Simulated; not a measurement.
# Ga2Y, BLYP with spin-orbit coupling: a self-consistent calculation at fixed positions

Program: an electronic-structure code (development build), plane waves with its own PAW datasets. The cell matches entry 1523309 of the Crystallography Open Database, at 0.980 times its volume per atom.

## Input

Lengths are in Å, energies in eV and positions fractional. Keys for the starting density, mixing and convergence are left out.

```yaml
crystal:
  lattice:
    - [2.091444, 3.622484, 0.0]
    - [-2.091444, 3.622484, 0.0]
    - [0.0, 0.0, 4.084549]
  atoms:
    - { symbol: Ga, position: [0.3333, 0.3334, 0.5] }
    - { symbol: Ga, position: [0.6666, 0.6667, 0.5] }
    - { symbol: "Y", position: [0.0, 0.0, 0.0] }
kpoints:
  mp_grid: { grid: [5, 5, 5], shift: [0.0, 0.0, 0.5] }
magnetization:
  noncollinear: true
  spin_orbit: true
scf:
  occupations: { method: gaussian, width: 0.0309 }
hamiltonian:
  pseudopotentials: { kind: paw_fr }
  xc: blyp
basis:
  ecutwfc: 420
```

## Result

- Free energy: -11449.5098 eV per cell, -3816.5033 eV per atom (its zero depends on the PAW datasets)
- Energy extrapolated to zero smearing: -11449.5094 eV per cell
- Valence electrons: 37
- k-points at the start of the run: 27
- Spin: spinor wavefunctions, with every site's spin moment under 0.01 μB

Electrons near each atom are the smooth valence density's integral over a sphere (radii in Å: Ga 1.40, Y 1.40). The spheres may overlap, only waves up to 11 Å⁻¹ are summed, and the values aren't ionic charges.

| Atom | Electrons |
|---|---|
| Ga 1 | 12.36 |
| Ga 2 | 12.36 |
| Y 3 | 8.94 |

Long-wave Fourier components of the smooth valence density, as its integral over the cell times exp(-iG·r), in electrons:

| h k l | d, Å | Re | Im |
|---|---|---|---|
| 0 0 1 | 4.085 | -14.0 | 0.00 |
| 0 1 0 | 3.623 | -3.74 | 0.00 |
| 1 0 0 | 3.623 | -3.74 | 0.00 |
| 1 1 0 | 3.623 | -3.74 | 0.00 |
| 0 1 1 | 2.710 | 13.2 | 0.00 |
| 0 1 -1 | 2.710 | 13.2 | 0.00 |
| 1 0 1 | 2.710 | 13.2 | 0.00 |
| 1 0 -1 | 2.710 | 13.2 | 0.00 |
| 1 1 1 | 2.710 | 13.2 | 0.00 |
| 1 1 -1 | 2.710 | 13.2 | 0.00 |
| 1 -1 0 | 2.091 | 17.4 | 0.01 |
| 1 2 0 | 2.091 | 17.4 | 0.00 |
| 2 1 0 | 2.091 | 17.4 | 0.00 |
| 0 0 2 | 2.042 | 17.0 | 0.00 |

This state isn't known to be the ground state.
